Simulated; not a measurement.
# Ni2Cu2As2O10, PBE +U: a self-consistent calculation at fixed positions

Program: an electronic-structure code (development build), plane waves with its own PAW datasets. The cell is a known structure type with other elements put in, then strained and with its atoms displaced. It was generated, and needn't be a real material.

## Input

Lengths are in Å, energies in eV and positions fractional. Keys for the starting density, mixing and convergence are left out.

```yaml
crystal:
  lattice:
    - [6.182262, 0.101945, -0.119729]
    - [-2.173463, 5.82439, 0.03084]
    - [-0.569766, -1.75745, 4.850676]
  atoms:
    - { symbol: Ni, position: [0.332608, 0.740238, 0.83287] }
    - { symbol: Ni, position: [0.675157, 0.289839, 0.189181] }
    - { symbol: Cu, position: [0.20398, 0.919788, 0.378652] }
    - { symbol: Cu, position: [0.761859, 0.054247, 0.575739] }
    - { symbol: As, position: [0.18881, 0.426049, 0.156984] }
    - { symbol: As, position: [0.79572, 0.60806, 0.856226] }
    - { symbol: O, position: [0.498115, 0.049994, 0.80609] }
    - { symbol: O, position: [0.521856, 0.943698, 0.227007] }
    - { symbol: O, position: [0.23261, 0.647755, 0.453978] }
    - { symbol: O, position: [0.78685, 0.410839, 0.642481] }
    - { symbol: O, position: [0.263474, 0.426286, 0.841948] }
    - { symbol: O, position: [0.77578, 0.550331, 0.163206] }
    - { symbol: O, position: [0.930779, 0.189974, 0.076145] }
    - { symbol: O, position: [0.102679, 0.780341, 0.905374] }
    - { symbol: O, position: [0.360422, 0.263865, 0.279313] }
    - { symbol: O, position: [0.641055, 0.691095, 0.70455] }
kpoints:
  mp_grid: { grid: [3, 3, 4], shift: [0.5, 0.5, 0.0] }
magnetization:
  spin_polarized: true
scf:
  occupations: { method: fermi_dirac, width: 0.0618 }
hamiltonian:
  pseudopotentials: { kind: paw }
  xc: pbe
  hubbard:
    projectors: all-electron-ortho-atomic
    sites:
      - { species: Cu, l: d, u_eff: 6.92 }
      - { species: Ni, l: d, u_eff: 2.0 }
basis:
  ecutwfc: 420
```

## Result

- Free energy: -40289.9235 eV per cell, -2518.1202 eV per atom (its zero depends on the PAW datasets)
- Energy extrapolated to zero smearing: -40289.9035 eV per cell
- Valence electrons: 164
- k-points at the start of the run: 19
- Spin: collinear
- Total spin moment of the cell: about 0.0 μB

Electrons near each atom are the smooth valence density's integral over a sphere (radii in Å: Ni 1.38, Cu 1.40, As 1.40, O 0.95). The spheres may overlap, only waves up to 11 Å⁻¹ are summed, and the values aren't ionic charges. The spin moments are the program's own, from other spheres that don't overlap.

| Atom | Electrons | Spin moment, μB |
|---|---|---|
| Ni 1 | 19.32 | 0.43 |
| Ni 2 | 18.77 | 0.65 |
| Cu 3 | 18.46 | -0.31 |
| Cu 4 | 18.39 | -0.22 |
| As 5 | 16.23 | 0.01 |
| As 6 | 19.03 | 0.00 |
| O 7 | 5.50 | -0.22 |
| O 8 | 5.53 | -0.26 |
| O 9 | 5.86 | -0.04 |
| O 10 | 6.39 | 0.00 |
| O 11 | 5.67 | 0.01 |
| O 12 | 5.96 | -0.01 |
| O 13 | 5.75 | 0.00 |
| O 14 | 5.92 | -0.04 |
| O 15 | 5.60 | -0.09 |
| O 16 | 6.07 | -0.01 |

Long-wave Fourier components of the smooth valence density, as its integral over the cell times exp(-iG·r), in electrons:

| h k l | d, Å | Re | Im |
|---|---|---|---|
| 1 0 0 | 5.646 | -7.14 | 1.10 |
| 0 1 0 | 5.508 | -2.09 | 6.12 |
| 1 -1 0 | 5.043 | -35.4 | -3.00 |
| 0 0 1 | 4.835 | 7.40 | -2.65 |
| 0 1 -1 | 4.467 | 2.95 | 2.14 |
| 1 0 -1 | 4.228 | 12.4 | 0.47 |
| 1 -1 1 | 3.660 | -15.4 | -0.25 |
| 1 1 -1 | 3.365 | -16.6 | -1.63 |
| 1 1 0 | 3.345 | 19.9 | -0.64 |
| 1 -1 -1 | 3.342 | 16.6 | -3.84 |
| 1 0 1 | 3.291 | -12.5 | -6.35 |
| 0 1 1 | 3.141 | -57.6 | -3.05 |
| 2 -1 0 | 3.037 | 20.4 | 0.74 |
| 1 -2 0 | 2.972 | -22.7 | 7.42 |

This state isn't known to be the ground state.
